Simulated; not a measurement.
# YbGeO6Ba2, r2SCAN: a self-consistent calculation at fixed positions

Program: an electronic-structure code (development build), plane waves with its own PAW datasets. The cell is a known structure type with other elements put in, then strained and with its atoms displaced. It was generated, and needn't be a real material.

## Input

Lengths are in Å, energies in eV and positions fractional. Keys for the starting density, mixing and convergence are left out.

```yaml
crystal:
  lattice:
    - [0.010552, 4.000944, 4.05957]
    - [4.144666, 0.009392, 4.06073]
    - [4.157075, 4.014513, -0.003017]
  atoms:
    - { symbol: Yb, position: [0.505845, 0.491032, 0.488744] }
    - { symbol: Ge, position: [0.00929, 0.014314, 0.038177] }
    - { symbol: O, position: [0.732264, 0.209737, 0.243793] }
    - { symbol: O, position: [0.236059, 0.769786, 0.272702] }
    - { symbol: O, position: [0.250047, 0.808205, 0.706525] }
    - { symbol: O, position: [0.756189, 0.228195, 0.791928] }
    - { symbol: O, position: [0.268908, 0.177798, 0.750107] }
    - { symbol: O, position: [0.789884, 0.762262, 0.220516] }
    - { symbol: Ba, position: [0.20897, 0.237824, 0.253799] }
    - { symbol: Ba, position: [0.740545, 0.742759, 0.74734] }
kpoints:
  mp_grid: { grid: [4, 4, 4], shift: [0.5, 0.5, 0.5] }
magnetization:
  spin_polarized: false
scf:
  occupations: { method: fermi_dirac, width: 0.0101 }
  lower_state_search: standard
hamiltonian:
  pseudopotentials: { kind: paw }
  xc: r2scan
basis:
  ecutwfc: 500
```

## Result

- Free energy: -33457.3816 eV per cell, -3345.7382 eV per atom (its zero depends on the PAW datasets)
- Energy extrapolated to zero smearing: -33457.3797 eV per cell
- Valence electrons: 94
- k-points at the start of the run: 32
- Spin: not polarised

Electrons near each atom are the smooth valence density's integral over a sphere (radii in Å: Yb 1.40, Ge 1.40, O 0.95, Ba 1.40). The spheres may overlap, only waves up to 11 Å⁻¹ are summed, and the values aren't ionic charges.

| Atom | Electrons |
|---|---|
| Yb 1 | 22.47 |
| Ge 2 | 14.69 |
| O 3 | 5.85 |
| O 4 | 5.85 |
| O 5 | 5.61 |
| O 6 | 5.66 |
| O 7 | 5.76 |
| O 8 | 5.69 |
| Ba 9 | 7.46 |
| Ba 10 | 7.41 |

Long-wave Fourier components of the smooth valence density, as its integral over the cell times exp(-iG·r), in electrons:

| h k l | d, Å | Re | Im |
|---|---|---|---|
| 0 0 1 | 4.709 | -8.61 | -4.37 |
| 1 1 1 | 4.705 | -5.23 | -5.61 |
| 0 1 0 | 4.690 | -0.70 | -1.74 |
| 1 0 0 | 4.689 | -6.48 | 0.14 |
| 0 1 1 | 4.146 | 28.4 | -2.00 |
| 1 1 0 | 4.062 | 29.7 | -3.27 |
| 1 0 1 | 4.003 | 29.1 | -1.10 |
| 1 0 -1 | 2.902 | 22.9 | 6.29 |
| 1 2 1 | 2.901 | 23.9 | -4.65 |
| 1 1 2 | 2.888 | 21.5 | 0.61 |
| 1 -1 0 | 2.872 | 22.2 | -4.85 |
| 0 1 -1 | 2.853 | 22.3 | -2.71 |
| 2 1 1 | 2.850 | 20.9 | 2.89 |
| 0 1 2 | 2.491 | -8.13 | -7.71 |

This state isn't known to be the ground state.
